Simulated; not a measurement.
# Cs2Co2Cl6, r2SCAN: a self-consistent calculation at fixed positions

Program: an electronic-structure code (development build), plane waves with its own PAW datasets. The cell is strained, with displaced atoms. It was generated, and needn't be a real material.

## Input

Lengths are in Å, energies in eV and positions fractional. Keys for the starting density, mixing and convergence are left out.

```yaml
crystal:
  lattice:
    - [7.227128, -0.027565, -0.045293]
    - [-3.637436, 6.16145, 0.050623]
    - [-0.037932, 0.027055, 5.915321]
  atoms:
    - { symbol: Cs, position: [0.335559, 0.666116, 0.752597] }
    - { symbol: Cs, position: [0.664322, 0.331785, 0.257146] }
    - { symbol: Co, position: [0.003064, 0.99874, 0.000351] }
    - { symbol: Co, position: [0.993441, 0.993128, 0.503686] }
    - { symbol: Cl, position: [0.156491, 0.848825, 0.241774] }
    - { symbol: Cl, position: [0.315563, 0.158866, 0.750341] }
    - { symbol: Cl, position: [0.151155, 0.303908, 0.240772] }
    - { symbol: Cl, position: [0.840603, 0.153585, 0.745715] }
    - { symbol: Cl, position: [0.692467, 0.844715, 0.24313] }
    - { symbol: Cl, position: [0.845123, 0.698077, 0.748945] }
kpoints:
  mp_grid: { grid: [3, 3, 3], shift: [0.5, 0.0, 0.5] }
magnetization:
  spin_polarized: false
scf:
  occupations: { method: fermi_dirac, width: 0.0868 }
  lower_state_search: "off"
hamiltonian:
  pseudopotentials: { kind: paw }
  xc: r2scan
basis:
  ecutwfc: 500
```

## Result

- Free energy: -28149.2036 eV per cell, -2814.9204 eV per atom (its zero depends on the PAW datasets)
- Energy extrapolated to zero smearing: -28149.0677 eV per cell
- Valence electrons: 94
- k-points at the start of the run: 14
- Spin: not polarised

Electrons near each atom are the smooth valence density's integral over a sphere (radii in Å: Cs 1.40, Co 1.39, Cl 1.28). The spheres may overlap, only waves up to 11 Å⁻¹ are summed, and the values aren't ionic charges.

| Atom | Electrons |
|---|---|
| Cs 1 | 6.70 |
| Cs 2 | 6.70 |
| Co 3 | 16.43 |
| Co 4 | 16.37 |
| Cl 5 | 6.25 |
| Cl 6 | 6.24 |
| Cl 7 | 6.25 |
| Cl 8 | 6.24 |
| Cl 9 | 6.25 |
| Cl 10 | 6.27 |

Long-wave Fourier components of the smooth valence density, as its integral over the cell times exp(-iG·r), in electrons:

| h k l | d, Å | Re | Im |
|---|---|---|---|
| 1 -1 0 | 6.251 | 34.0 | -0.45 |
| 1 0 0 | 6.209 | 33.2 | 0.59 |
| 0 1 0 | 6.147 | 34.1 | 0.62 |
| 0 0 1 | 5.915 | 0.54 | 0.35 |
| 1 -1 -1 | 4.330 | 2.04 | -0.25 |
| 1 0 -1 | 4.296 | -1.07 | -1.44 |
| 0 1 1 | 4.282 | -1.41 | 0.11 |
| 1 0 1 | 4.269 | 1.50 | -1.65 |
| 1 -1 1 | 4.263 | -1.38 | 0.20 |
| 0 1 -1 | 4.243 | 1.77 | -0.21 |
| 2 -1 0 | 3.613 | 26.7 | 0.23 |
| 1 -2 0 | 3.577 | 26.9 | -1.63 |
| 1 1 0 | 3.553 | 26.6 | 1.33 |
| 2 -2 0 | 3.125 | 11.8 | -0.90 |

This state isn't known to be the ground state.
